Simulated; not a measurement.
# Cd2In4S8, a composed functional: a self-consistent calculation at fixed positions

Program: an electronic-structure code (development build), plane waves with its own PAW datasets. The cell is a slab in vacuum. It was generated, and needn't be a real material.

## Input

Lengths are in Å, energies in eV and positions fractional. Keys for the starting density, mixing and convergence are left out.

```yaml
crystal:
  lattice:
    - [7.569999, 0.0, 0.0]
    - [-3.76329, -6.589282, 0.0]
    - [0.0, 0.0, 21.91808404]
  atoms:
    - { symbol: Cd, position: [0.151983, 0.814217, 0.49279138] }
    - { symbol: Cd, position: [0.503681, 0.490953, 0.57270224] }
    - { symbol: In, position: [0.641511, 0.822765, 0.38906816] }
    - { symbol: In, position: [0.830959, 0.177435, 0.53502898] }
    - { symbol: In, position: [0.181178, 0.339667, 0.38780762] }
    - { symbol: In, position: [0.656323, 0.334823, 0.39412367] }
    - { symbol: S, position: [0.657992, 0.84234, 0.60475446] }
    - { symbol: S, position: [0.137454, 0.815462, 0.61219238] }
    - { symbol: S, position: [0.119865, 0.294719, 0.60769655] }
    - { symbol: S, position: [0.979674, 0.00739, 0.46565517] }
    - { symbol: S, position: [0.488695, 0.507498, 0.45078602] }
    - { symbol: S, position: [0.971836, 0.465235, 0.46479644] }
    - { symbol: S, position: [0.64894, 0.319393, 0.6105668] }
    - { symbol: S, position: [0.528005, 0.003307, 0.4587502] }
kpoints:
  mp_grid: { grid: [3, 3, 1], shift: [0.0, 0.0, 0.0] }
magnetization:
  spin_polarized: false
scf:
  occupations: { method: fermi_dirac }
  lower_state_search: "off"
hamiltonian:
  pseudopotentials: { kind: paw }
  xc: { exchange: r2scan, correlation: pbe }
efield:
  axis: 3
  dipole_correction: true
basis:
  ecutwfc: 500
```

## Result

- Free energy: -46226.9141 eV per cell, -3301.9224 eV per atom (its zero depends on the PAW datasets)
- Energy extrapolated to zero smearing: -46226.6326 eV per cell
- Valence electrons: 140
- k-points at the start of the run: 5
- Spin: not polarised

Electrons near each atom are the smooth valence density's integral over a sphere (radii in Å: Cd 1.40, In 1.40, S 1.32). The spheres may overlap, only waves up to 11 Å⁻¹ are summed, and the values aren't ionic charges.

| Atom | Electrons |
|---|---|
| Cd 1 | 18.77 |
| Cd 2 | 18.87 |
| In 3 | 11.37 |
| In 4 | 11.43 |
| In 5 | 11.32 |
| In 6 | 11.33 |
| S 7 | 5.08 |
| S 8 | 4.84 |
| S 9 | 5.08 |
| S 10 | 5.34 |
| S 11 | 5.45 |
| S 12 | 5.48 |
| S 13 | 5.20 |
| S 14 | 5.42 |

Long-wave Fourier components of the smooth valence density, as its integral over the cell times exp(-iG·r), in electrons:

| h k l | d, Å | Re | Im |
|---|---|---|---|
| 0 0 1 | 21.918 | -121 | -4.61 |
| 0 0 2 | 10.959 | 73.3 | 6.12 |
| 0 0 3 | 7.306 | -20.0 | -3.56 |
| 0 1 0 | 6.589 | -11.3 | -5.47 |
| 1 0 0 | 6.574 | -9.50 | 6.49 |
| 1 -1 0 | 6.555 | 7.78 | 4.63 |
| 0 1 1 | 6.310 | 6.11 | 0.92 |
| 0 1 -1 | 6.310 | 10.4 | 4.79 |
| 1 0 1 | 6.296 | 7.71 | -4.75 |
| 1 0 -1 | 6.296 | 4.39 | -3.84 |
| 1 -1 1 | 6.280 | 0.45 | 0.40 |
| 1 -1 -1 | 6.280 | -9.74 | -4.47 |
| 0 1 2 | 5.647 | 1.84 | 8.28 |
| 0 1 -2 | 5.647 | -2.28 | -0.91 |

This state isn't known to be the ground state.
